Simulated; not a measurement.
# TlPd2, r2SCAN: a self-consistent calculation at fixed positions

Program: an electronic-structure code (development build), plane waves with its own PAW datasets. The cell is a known structure type with other elements put in, at an estimated volume. It was generated, and needn't be a real material.

## Input

Lengths are in Å, energies in eV and positions fractional. Keys for the starting density, mixing and convergence are left out.

```yaml
crystal:
  lattice:
    - [4.437594, 0.0, 0.0]
    - [-2.218797, 3.843073, 0.0]
    - [0.0, 0.0, 3.80484]
  atoms:
    - { symbol: Tl, position: [0.0, 0.0, 0.0] }
    - { symbol: Pd, position: [0.3333, 0.6667, 0.5] }
    - { symbol: Pd, position: [0.6666, 0.3333, 0.5] }
kpoints:
  mp_grid: { grid: [5, 5, 5], shift: [0.0, 0.0, 0.0] }
magnetization:
  spin_polarized: false
scf:
  occupations: { method: gaussian, width: 0.2891 }
  lower_state_search: "off"
hamiltonian:
  pseudopotentials: { kind: paw }
  xc: r2scan
basis:
  ecutwfc: 500
```

## Result

- Free energy: -25429.5060 eV per cell, -8476.5020 eV per atom (its zero depends on the PAW datasets)
- Energy extrapolated to zero smearing: -25429.4505 eV per cell
- Valence electrons: 49
- k-points at the start of the run: 27
- Spin: not polarised

Electrons near each atom are the smooth valence density's integral over a sphere (radii in Å: Tl 1.40, Pd 1.40). The spheres may overlap, only waves up to 11 Å⁻¹ are summed, and the values aren't ionic charges.

| Atom | Electrons |
|---|---|
| Tl 1 | 11.17 |
| Pd 2 | 17.26 |
| Pd 3 | 17.26 |

Long-wave Fourier components of the smooth valence density, as its integral over the cell times exp(-iG·r), in electrons:

| h k l | d, Å | Re | Im |
|---|---|---|---|
| 0 1 0 | 3.843 | -5.11 | 0.00 |
| 1 0 0 | 3.843 | -5.11 | 0.00 |
| 1 -1 0 | 3.843 | -5.11 | 0.00 |
| 0 0 1 | 3.805 | -18.7 | 0.00 |
| 0 1 1 | 2.704 | 16.8 | 0.00 |
| 0 1 -1 | 2.704 | 16.8 | 0.00 |
| 1 0 1 | 2.704 | 16.8 | 0.00 |
| 1 0 -1 | 2.704 | 16.8 | 0.00 |
| 1 -1 1 | 2.704 | 16.8 | 0.00 |
| 1 -1 -1 | 2.704 | 16.8 | 0.00 |
| 1 1 0 | 2.219 | 21.9 | 0.01 |
| 1 -2 0 | 2.219 | 21.9 | 0.01 |
| 2 -1 0 | 2.219 | 21.9 | 0.01 |
| 0 2 0 | 1.921 | -3.40 | 0.00 |

This state isn't known to be the ground state.
